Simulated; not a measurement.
# In2Te4Ag2, a composed functional: a self-consistent calculation at fixed positions

Program: an electronic-structure code (development build), plane waves with its own PAW datasets. The cell is strained, with displaced atoms. It was generated, and needn't be a real material.

## Input

Lengths are in Å, energies in eV and positions fractional. Keys for the starting density, mixing and convergence are left out.

```yaml
crystal:
  lattice:
    - [-0.068016, 6.602207, -0.012301]
    - [6.670981, -0.068016, 0.056175]
    - [3.246616, 3.279111, -6.400244]
  atoms:
    - { symbol: In, position: [0.4843, 0.499228, 0.996759] }
    - { symbol: In, position: [0.252893, 0.744287, 0.494788] }
    - { symbol: Te, position: [0.398381, 0.400416, 0.735803] }
    - { symbol: Te, position: [0.6129, 0.119129, 0.260406] }
    - { symbol: Te, position: [0.865199, 0.866583, 0.749309] }
    - { symbol: Te, position: [0.131408, 0.618936, 0.251433] }
    - { symbol: Ag, position: [0.987116, 0.004833, 0.018819] }
    - { symbol: Ag, position: [0.732499, 0.260787, 0.500278] }
kpoints:
  mp_grid: { grid: [2, 2, 2], shift: [0, 0, 0] }
magnetization:
  spin_polarized: false
scf:
  occupations: { method: fermi_dirac }
hamiltonian:
  pseudopotentials: { kind: paw }
  xc:
    exchange: pbe
    correlation: pbe
    exx: { coeff: 0.307, omega: 0.233 }
basis:
  ecutwfc: 420
```

## Result

The hybrid ran on the mesh above. Its free energy and density were then corrected to a 3×3×3 mesh, by adding the change that a PBE run showed between the two meshes.

- Free energy: -54338.8414 eV per cell, -6792.3552 eV per atom (its zero depends on the PAW datasets)
- Valence electrons: 128
- k-points at the start of the run: 8
- Spin: not polarised

Electrons near each atom are the smooth valence density's integral over a sphere (radii in Å: In 1.40, Te 1.40, Ag 1.40). The spheres may overlap, only waves up to 11 Å⁻¹ are summed, and the values aren't ionic charges.

| Atom | Electrons |
|---|---|
| In 1 | 11.42 |
| In 2 | 11.39 |
| Te 3 | 14.20 |
| Te 4 | 14.15 |
| Te 5 | 14.11 |
| Te 6 | 14.16 |
| Ag 7 | 17.94 |
| Ag 8 | 18.03 |

Long-wave Fourier components of the smooth valence density, as its integral over the cell times exp(-iG·r), in electrons:

| h k l | d, Å | Re | Im |
|---|---|---|---|
| 0 0 1 | 6.421 | -2.46 | -2.13 |
| 0 1 0 | 5.960 | 2.57 | -4.39 |
| 1 0 1 | 5.879 | 6.00 | -8.44 |
| 0 1 1 | 5.878 | 5.94 | 2.58 |
| 1 0 0 | 5.863 | 0.97 | 7.21 |
| 1 -1 0 | 4.740 | 0.21 | 1.19 |
| 1 1 1 | 4.644 | 0.30 | 0.68 |
| 1 -1 1 | 3.841 | 47.0 | 48.4 |
| 1 -1 -1 | 3.788 | 45.8 | -38.9 |
| 1 1 0 | 3.780 | 47.6 | 46.5 |
| 1 1 2 | 3.747 | 45.8 | -44.5 |
| 0 1 -1 | 3.631 | 8.59 | 9.44 |
| 1 0 2 | 3.598 | 4.79 | 1.94 |
| 1 0 -1 | 3.586 | 11.2 | -2.63 |

This state isn't known to be the ground state.
